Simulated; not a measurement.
# Li4Mn2Si2O8, PBEsol: a self-consistent calculation at fixed positions

Program: an electronic-structure code (development build), plane waves with its own PAW datasets. The cell is strained, with displaced atoms. It was generated, and needn't be a real material.

## Input

Lengths are in Å, energies in eV and positions fractional. Keys for the starting density, mixing and convergence are left out.

```yaml
crystal:
  lattice:
    - [6.319944, -0.120545, 0.051786]
    - [-0.10249, 5.389992, -0.014507]
    - [0.040755, -0.013428, 5.044499]
  atoms:
    - { symbol: Li, position: [0.740233, 0.815603, 0.986444] }
    - { symbol: Li, position: [0.743387, 0.186052, 0.496455] }
    - { symbol: Li, position: [0.240302, 0.835538, 0.988452] }
    - { symbol: Li, position: [0.247868, 0.174683, 0.49913] }
    - { symbol: Mn, position: [0.500847, 0.345954, 0.961162] }
    - { symbol: Mn, position: [0.01104, 0.675344, 0.499349] }
    - { symbol: Si, position: [0.993408, 0.322681, 0.988441] }
    - { symbol: Si, position: [0.504164, 0.66787, 0.4889] }
    - { symbol: O, position: [0.485642, 0.671816, 0.150665] }
    - { symbol: O, position: [0.019424, 0.311183, 0.670605] }
    - { symbol: O, position: [0.494256, 0.368371, 0.551923] }
    - { symbol: O, position: [0.003425, 0.606192, 0.079447] }
    - { symbol: O, position: [0.780625, 0.186187, 0.113844] }
    - { symbol: O, position: [0.709211, 0.815865, 0.621462] }
    - { symbol: O, position: [0.204594, 0.179832, 0.071797] }
    - { symbol: O, position: [0.290955, 0.811091, 0.604704] }
kpoints:
  mp_grid: { grid: [3, 4, 4], shift: [0.0, 0.0, 0.5] }
magnetization:
  spin_polarized: false
scf:
  occupations: { method: fermi_dirac }
  lower_state_search: "off"
hamiltonian:
  pseudopotentials: { kind: paw }
  xc: pbesol
basis:
  ecutwfc: 420
```

## Result

- Free energy: -14287.6255 eV per cell, -892.9766 eV per atom (its zero depends on the PAW datasets)
- Energy extrapolated to zero smearing: -14287.2682 eV per cell
- Valence electrons: 98
- k-points at the start of the run: 24
- Spin: not polarised

Electrons near each atom are the smooth valence density's integral over a sphere (radii in Å: Li 1.40, Mn 1.40, Si 1.40, O 0.95). The spheres may overlap, only waves up to 11 Å⁻¹ are summed, and the values aren't ionic charges.

| Atom | Electrons |
|---|---|
| Li 1 | 3.61 |
| Li 2 | 3.55 |
| Li 3 | 3.69 |
| Li 4 | 3.74 |
| Mn 5 | 14.40 |
| Mn 6 | 14.35 |
| Si 7 | 7.59 |
| Si 8 | 6.65 |
| O 9 | 5.76 |
| O 10 | 5.81 |
| O 11 | 5.81 |
| O 12 | 5.81 |
| O 13 | 5.78 |
| O 14 | 5.78 |
| O 15 | 5.79 |
| O 16 | 5.79 |

Long-wave Fourier components of the smooth valence density, as its integral over the cell times exp(-iG·r), in electrons:

| h k l | d, Å | Re | Im |
|---|---|---|---|
| 1 0 0 | 6.316 | -0.28 | -2.12 |
| 0 1 0 | 5.387 | -15.4 | -0.12 |
| 0 0 1 | 5.044 | 0.65 | 4.01 |
| 1 -1 0 | 4.178 | 0.64 | -9.78 |
| 1 1 0 | 4.024 | 2.11 | 10.9 |
| 1 0 1 | 3.973 | -10.9 | -0.38 |
| 1 0 -1 | 3.911 | -12.8 | 1.80 |
| 0 1 -1 | 3.691 | -2.65 | -18.0 |
| 0 1 1 | 3.673 | 0.31 | -18.1 |
| 1 -1 1 | 3.241 | 9.08 | 3.41 |
| 1 -1 -1 | 3.195 | 6.89 | -0.73 |
| 2 0 0 | 3.158 | 17.6 | -3.20 |
| 1 1 1 | 3.156 | 5.41 | -5.38 |
| 1 1 -1 | 3.135 | 7.00 | -0.65 |

This state isn't known to be the ground state.
